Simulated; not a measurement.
# Rh2Si2Tb, PBE: a self-consistent calculation at fixed positions

Program: an electronic-structure code (development build), plane waves with its own PAW datasets. The cell is a known structure type with other elements put in, then strained and with its atoms displaced. It was generated, and needn't be a real material.

## Input

Lengths are in Å, energies in eV and positions fractional. Keys for the starting density, mixing and convergence are left out.

```yaml
crystal:
  lattice:
    - [-0.093304, 4.094569, 0.005681]
    - [4.02033, -0.093304, 0.082832]
    - [1.861239, 1.993618, -5.215891]
  atoms:
    - { symbol: Rh, position: [0.782375, 0.254268, 0.482717] }
    - { symbol: Rh, position: [0.210459, 0.782916, 0.464812] }
    - { symbol: Si, position: [0.34652, 0.419598, 0.241374] }
    - { symbol: Si, position: [0.656149, 0.649231, 0.738145] }
    - { symbol: Tb, position: [0.99146, 0.966352, 0.983003] }
kpoints:
  mp_grid: { grid: [5, 5, 4], shift: [0.5, 0.0, 0.0] }
magnetization:
  spin_polarized: false
scf:
  occupations: { method: fermi_dirac }
  lower_state_search: "off"
hamiltonian:
  pseudopotentials: { kind: paw }
  xc: pbe
basis:
  ecutwfc: 420
```

## Result

- Free energy: -24020.1279 eV per cell, -4804.0256 eV per atom (its zero depends on the PAW datasets)
- Energy extrapolated to zero smearing: -24019.6977 eV per cell
- Valence electrons: 61
- k-points at the start of the run: 51
- Spin: not polarised

Electrons near each atom are the smooth valence density's integral over a sphere (radii in Å: Rh 1.40, Si 1.40, Tb 1.40). The spheres may overlap, only waves up to 11 Å⁻¹ are summed, and the values aren't ionic charges.

| Atom | Electrons |
|---|---|
| Rh 1 | 16.58 |
| Rh 2 | 16.65 |
| Si 3 | 4.00 |
| Si 4 | 3.78 |
| Tb 5 | 16.87 |

Long-wave Fourier components of the smooth valence density, as its integral over the cell times exp(-iG·r), in electrons:

| h k l | d, Å | Re | Im |
|---|---|---|---|
| 0 0 1 | 5.257 | -13.0 | -3.09 |
| 1 0 0 | 3.818 | 17.3 | 0.89 |
| 1 0 1 | 3.808 | 3.47 | 0.71 |
| 0 1 0 | 3.802 | 12.9 | 3.24 |
| 0 1 1 | 3.701 | 9.67 | 4.55 |
| 1 -1 0 | 2.934 | -6.61 | -4.15 |
| 1 1 1 | 2.802 | -7.83 | 2.29 |
| 0 1 -1 | 2.694 | 8.87 | 1.62 |
| 1 0 -1 | 2.667 | 8.53 | -0.17 |
| 1 0 2 | 2.656 | 16.9 | 5.09 |
| 0 0 2 | 2.628 | 26.5 | 8.11 |
| 1 -1 1 | 2.591 | 27.1 | 4.74 |
| 0 1 2 | 2.589 | 9.89 | 4.07 |
| 1 -1 -1 | 2.534 | 26.9 | -3.16 |

This state isn't known to be the ground state.
